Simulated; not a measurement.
# Cs2BrF2, r2SCAN: a self-consistent calculation at fixed positions

Program: an electronic-structure code (development build), plane waves with its own PAW datasets. The cell is a crystal's, with a point defect. It was generated, and needn't be a real material.

## Input

Lengths are in Å, energies in eV and positions fractional. Keys for the starting density, mixing and convergence are left out.

```yaml
crystal:
  lattice:
    - [4.649543, -0.024756, -0.035293]
    - [-0.024756, 4.748754, 0.032421]
    - [-0.058255, 0.053515, 7.855122]
  atoms:
    - { symbol: Cs, position: [0.253551, 0.22617, 0.188638] }
    - { symbol: Cs, position: [0.753649, 0.768947, 0.823578] }
    - { symbol: Br, position: [0.7621, 0.741633, 0.357326] }
    - { symbol: F, position: [0.726017, 0.244941, 0.982484] }
    - { symbol: F, position: [0.241477, 0.735368, 0.989067] }
kpoints:
  mp_grid: { grid: [4, 4, 3], shift: [0.5, 0.5, 0.0] }
magnetization:
  spin_polarized: false
scf:
  occupations: { method: fermi_dirac, width: 0.0577 }
  lower_state_search: "off"
hamiltonian:
  pseudopotentials: { kind: paw }
  xc: r2scan
basis:
  ecutwfc: 500
```

## Result

- Free energy: -15788.0732 eV per cell, -3157.6146 eV per atom (its zero depends on the PAW datasets)
- Energy extrapolated to zero smearing: -15788.0105 eV per cell
- Valence electrons: 39
- k-points at the start of the run: 24
- Spin: not polarised

Electrons near each atom are the smooth valence density's integral over a sphere (radii in Å: Cs 1.40, Br 1.40, F 0.96). The spheres may overlap, only waves up to 11 Å⁻¹ are summed, and the values aren't ionic charges.

| Atom | Electrons |
|---|---|
| Cs 1 | 6.70 |
| Cs 2 | 6.71 |
| Br 3 | 5.92 |
| F 4 | 6.65 |
| F 5 | 6.65 |

Long-wave Fourier components of the smooth valence density, as its integral over the cell times exp(-iG·r), in electrons:

| h k l | d, Å | Re | Im |
|---|---|---|---|
| 0 0 1 | 7.854 | 16.0 | -3.89 |
| 0 1 0 | 4.748 | 0.83 | 4.98 |
| 1 0 0 | 4.649 | -0.26 | 4.83 |
| 0 1 1 | 4.088 | -4.82 | -2.42 |
| 0 1 -1 | 4.039 | 5.29 | -2.40 |
| 1 0 -1 | 4.027 | 4.80 | -2.32 |
| 1 0 1 | 3.975 | -6.31 | -2.59 |
| 0 0 2 | 3.927 | 5.18 | 6.82 |
| 1 -1 0 | 3.339 | -1.07 | -1.17 |
| 1 1 0 | 3.305 | 1.03 | 2.03 |
| 1 -1 -1 | 3.096 | -9.49 | 3.10 |
| 1 -1 1 | 3.051 | -11.4 | -3.59 |
| 1 1 -1 | 3.047 | 11.2 | -1.54 |
| 0 1 2 | 3.046 | -7.76 | -0.46 |

This state isn't known to be the ground state.
